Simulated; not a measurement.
# In4Na4, a composed functional: a self-consistent calculation at fixed positions

Program: an electronic-structure code (development build), plane waves with its own PAW datasets. The cell is disordered. It was generated, and needn't be a real material.

## Input

Lengths are in Å, energies in eV and positions fractional. Keys for the starting density, mixing and convergence are left out.

```yaml
crystal:
  lattice:
    - [6.656575, -0.054749, 0.693539]
    - [0.10544, 5.804665, -0.346127]
    - [0.505733, -0.295419, 5.879942]
  atoms:
    - { symbol: In, position: [0.047843, 0.73098, 0.344263] }
    - { symbol: In, position: [0.575904, 0.004126, 0.734136] }
    - { symbol: In, position: [0.852823, 0.377572, 0.777184] }
    - { symbol: In, position: [0.061305, 0.809864, 0.834121] }
    - { symbol: Na, position: [0.717864, 0.025955, 0.207816] }
    - { symbol: Na, position: [0.613383, 0.546674, 0.425985] }
    - { symbol: Na, position: [0.422593, 0.578334, 0.971047] }
    - { symbol: Na, position: [0.249808, 0.202707, 0.315133] }
kpoints:
  mp_grid: { grid: [3, 3, 3], shift: [0.0, 0.5, 0.0] }
magnetization:
  spin_polarized: false
scf:
  occupations: { method: fermi_dirac }
  lower_state_search: "off"
hamiltonian:
  pseudopotentials: { kind: paw }
  xc: { exchange: { pbe: 0.23, rpw86: 0.77 }, correlation: pbe }
basis:
  ecutwfc: 420
```

## Result

- Free energy: -28512.5756 eV per cell, -3564.0719 eV per atom (its zero depends on the PAW datasets)
- Energy extrapolated to zero smearing: -28512.5085 eV per cell
- Valence electrons: 88
- k-points at the start of the run: 14
- Spin: not polarised

Electrons near each atom are the smooth valence density's integral over a sphere (radii in Å: In 1.40, Na 1.40). The spheres may overlap, only waves up to 11 Å⁻¹ are summed, and the values aren't ionic charges.

| Atom | Electrons |
|---|---|
| In 1 | 11.45 |
| In 2 | 11.44 |
| In 3 | 11.44 |
| In 4 | 11.44 |
| Na 5 | 8.35 |
| Na 6 | 8.33 |
| Na 7 | 8.35 |
| Na 8 | 8.26 |

Long-wave Fourier components of the smooth valence density, as its integral over the cell times exp(-iG·r), in electrons:

| h k l | d, Å | Re | Im |
|---|---|---|---|
| 1 0 0 | 6.571 | 3.05 | 8.06 |
| 0 1 0 | 5.780 | 1.37 | 10.4 |
| 0 0 1 | 5.768 | -0.19 | 4.85 |
| 1 0 1 | 4.812 | -9.47 | -2.45 |
| 1 1 0 | 4.394 | 5.20 | 10.6 |
| 0 1 -1 | 4.328 | 1.51 | 2.39 |
| 1 -1 0 | 4.288 | -6.93 | -7.80 |
| 1 0 -1 | 3.976 | 7.23 | -2.27 |
| 0 1 1 | 3.875 | 0.77 | 1.62 |
| 1 -1 1 | 3.841 | -3.43 | -9.52 |
| 1 1 1 | 3.571 | 17.5 | 7.91 |
| 1 1 -1 | 3.424 | 1.07 | 1.09 |
| 2 0 0 | 3.285 | 6.64 | -13.0 |
| 1 -1 -1 | 3.145 | -4.53 | 27.7 |

This state isn't known to be the ground state.
